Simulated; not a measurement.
# S8Mg2Na4Si2, PBE: a self-consistent calculation at fixed positions

Program: an electronic-structure code (development build), plane waves with its own PAW datasets. The cell is a known structure type with other elements put in, at an estimated volume. It was generated, and needn't be a real material.

## Input

Lengths are in Å, energies in eV and positions fractional. Keys for the starting density, mixing and convergence are left out.

```yaml
crystal:
  lattice:
    - [8.085235, 0.0, 0.0]
    - [0.0, 6.320659, 0.0]
    - [0.00317, 0.0, 6.062485]
  atoms:
    - { symbol: S, position: [0.71678, 0.60026, 0.43548] }
    - { symbol: S, position: [0.21678, 0.39974, 0.93548] }
    - { symbol: S, position: [0.27791, 0.71452, 0.31204] }
    - { symbol: S, position: [0.77791, 0.28548, 0.81204] }
    - { symbol: Mg, position: [0.0, 0.18612, 0.0] }
    - { symbol: Mg, position: [0.5, 0.81388, 0.5] }
    - { symbol: S, position: [0.93827, 0.21182, 0.36245] }
    - { symbol: S, position: [0.43827, 0.78818, 0.86245] }
    - { symbol: S, position: [0.55832, 0.15553, 0.42645] }
    - { symbol: S, position: [0.05832, 0.84447, 0.92645] }
    - { symbol: Na, position: [0.49469, 0.18565, 0.98922] }
    - { symbol: Na, position: [0.99469, 0.81435, 0.48922] }
    - { symbol: Na, position: [0.7499, 0.6718, 0.98468] }
    - { symbol: Na, position: [0.2499, 0.3282, 0.48468] }
    - { symbol: Si, position: [0.24768, 0.68748, 0.00561] }
    - { symbol: Si, position: [0.74768, 0.31252, 0.50561] }
kpoints:
  mp_grid: { grid: [3, 3, 3], shift: [0.5, 0.5, 0.5] }
magnetization:
  spin_polarized: false
scf:
  occupations: { method: fermi_dirac }
  lower_state_search: "off"
hamiltonian:
  pseudopotentials: { kind: paw }
  xc: pbe
basis:
  ecutwfc: 420
```

## Result

- Free energy: -18291.0384 eV per cell, -1143.1899 eV per atom (its zero depends on the PAW datasets)
- Energy extrapolated to zero smearing: -18291.0384 eV per cell
- Valence electrons: 112
- k-points at the start of the run: 10
- Spin: not polarised

Electrons near each atom are the smooth valence density's integral over a sphere (radii in Å: S 1.32, Mg 1.40, Na 1.40, Si 1.40). The spheres may overlap, only waves up to 11 Å⁻¹ are summed, and the values aren't ionic charges.

| Atom | Electrons |
|---|---|
| S 1 | 5.80 |
| S 2 | 5.80 |
| S 3 | 5.83 |
| S 4 | 5.83 |
| Mg 5 | 9.69 |
| Mg 6 | 9.69 |
| S 7 | 5.80 |
| S 8 | 5.80 |
| S 9 | 5.79 |
| S 10 | 5.79 |
| Na 11 | 8.40 |
| Na 12 | 8.40 |
| Na 13 | 8.33 |
| Na 14 | 8.33 |
| Si 15 | 5.84 |
| Si 16 | 5.84 |

Long-wave Fourier components of the smooth valence density, as its integral over the cell times exp(-iG·r), in electrons:

| h k l | d, Å | Re | Im |
|---|---|---|---|
| 0 1 0 | 6.321 | 1.04 | 0.00 |
| 1 1 0 | 4.980 | -0.03 | -5.04 |
| 1 -1 0 | 4.980 | 0.03 | 5.04 |
| 1 0 1 | 4.852 | 3.52 | -1.19 |
| 1 0 -1 | 4.849 | 8.17 | 1.74 |
| 0 1 1 | 4.375 | 0.05 | -7.88 |
| 0 1 -1 | 4.375 | -0.05 | -7.88 |
| 2 0 0 | 4.043 | 9.09 | 0.66 |
| 1 1 1 | 3.849 | 2.67 | -3.34 |
| 1 -1 1 | 3.849 | 2.67 | -3.34 |
| 1 1 -1 | 3.847 | 0.40 | -1.96 |
| 1 -1 -1 | 3.847 | 0.40 | -1.96 |
| 2 1 0 | 3.406 | 29.1 | 0.71 |
| 2 -1 0 | 3.406 | 29.1 | 0.71 |

This state isn't known to be the ground state.
